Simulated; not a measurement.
# Cs3S2O8H, r2SCAN: a self-consistent calculation at fixed positions

Program: an electronic-structure code (development build), plane waves with its own PAW datasets. The cell is a known structure type with other elements put in, at an estimated volume. It was generated, and needn't be a real material.

## Input

Lengths are in Å, energies in eV and positions fractional. Keys for the starting density, mixing and convergence are left out.

```yaml
crystal:
  lattice:
    - [5.284711, 3.096378, 0.0]
    - [5.284711, -3.096378, 0.0]
    - [3.118723, 0.0, -7.572214]
  atoms:
    - { symbol: Cs, position: [0.0, 0.0, 0.0] }
    - { symbol: Cs, position: [0.19775, 0.19775, 0.39309] }
    - { symbol: Cs, position: [0.80225, 0.80225, 0.60691] }
    - { symbol: S, position: [0.42695, 0.42695, 0.76459] }
    - { symbol: S, position: [0.57305, 0.57305, 0.23541] }
    - { symbol: O, position: [0.6984, 0.27338, 0.30997] }
    - { symbol: O, position: [0.72662, 0.3016, 0.69003] }
    - { symbol: O, position: [0.3016, 0.72662, 0.69003] }
    - { symbol: O, position: [0.27338, 0.6984, 0.30997] }
    - { symbol: O, position: [0.39012, 0.39012, 0.97966] }
    - { symbol: O, position: [0.60988, 0.60988, 0.02034] }
    - { symbol: O, position: [0.28684, 0.28684, 0.73664] }
    - { symbol: O, position: [0.71316, 0.71316, 0.26336] }
    - { symbol: H, position: [0.5, 0.5, 0.0] }
kpoints:
  mp_grid: { grid: [4, 4, 3], shift: [0.5, 0.5, 0.5] }
magnetization:
  spin_polarized: false
scf:
  occupations: { method: fermi_dirac, width: 0.0236 }
  lower_state_search: "off"
hamiltonian:
  pseudopotentials: { kind: paw }
  xc: r2scan
basis:
  ecutwfc: 500
```

## Result

- Free energy: -23436.9187 eV per cell, -1674.0656 eV per atom (its zero depends on the PAW datasets)
- Energy extrapolated to zero smearing: -23436.9187 eV per cell
- Valence electrons: 88
- k-points at the start of the run: 16
- Spin: not polarised

Electrons near each atom are the smooth valence density's integral over a sphere (radii in Å: Cs 1.40, S 1.32, O 0.95, H 0.66). The spheres may overlap, only waves up to 11 Å⁻¹ are summed, and the values aren't ionic charges.

| Atom | Electrons |
|---|---|
| Cs 1 | 6.71 |
| Cs 2 | 6.70 |
| Cs 3 | 6.70 |
| S 4 | 8.00 |
| S 5 | 8.00 |
| O 6 | 5.77 |
| O 7 | 5.77 |
| O 8 | 5.77 |
| O 9 | 5.77 |
| O 10 | 5.81 |
| O 11 | 5.81 |
| O 12 | 5.77 |
| O 13 | 5.77 |
| H 14 | 0.77 |

Long-wave Fourier components of the smooth valence density, as its integral over the cell times exp(-iG·r), in electrons:

| h k l | d, Å | Re | Im |
|---|---|---|---|
| 0 0 1 | 7.572 | -0.43 | 0.00 |
| 0 1 0 | 5.231 | -14.5 | 0.00 |
| 1 0 0 | 5.231 | -14.5 | 0.00 |
| 1 1 1 | 5.081 | -4.31 | 0.00 |
| 1 1 0 | 4.886 | 16.0 | 0.00 |
| 0 1 1 | 4.784 | 3.11 | 0.00 |
| 1 0 1 | 4.784 | 3.11 | 0.00 |
| 0 1 -1 | 3.944 | -12.5 | 0.00 |
| 1 0 -1 | 3.944 | -12.5 | 0.00 |
| 0 0 2 | 3.786 | -14.0 | 0.00 |
| 1 1 2 | 3.767 | -3.79 | 0.00 |
| 1 1 -1 | 3.538 | 15.1 | 0.00 |
| 0 1 2 | 3.416 | 14.5 | 0.00 |
| 1 0 2 | 3.416 | 14.5 | 0.00 |

This state isn't known to be the ground state.
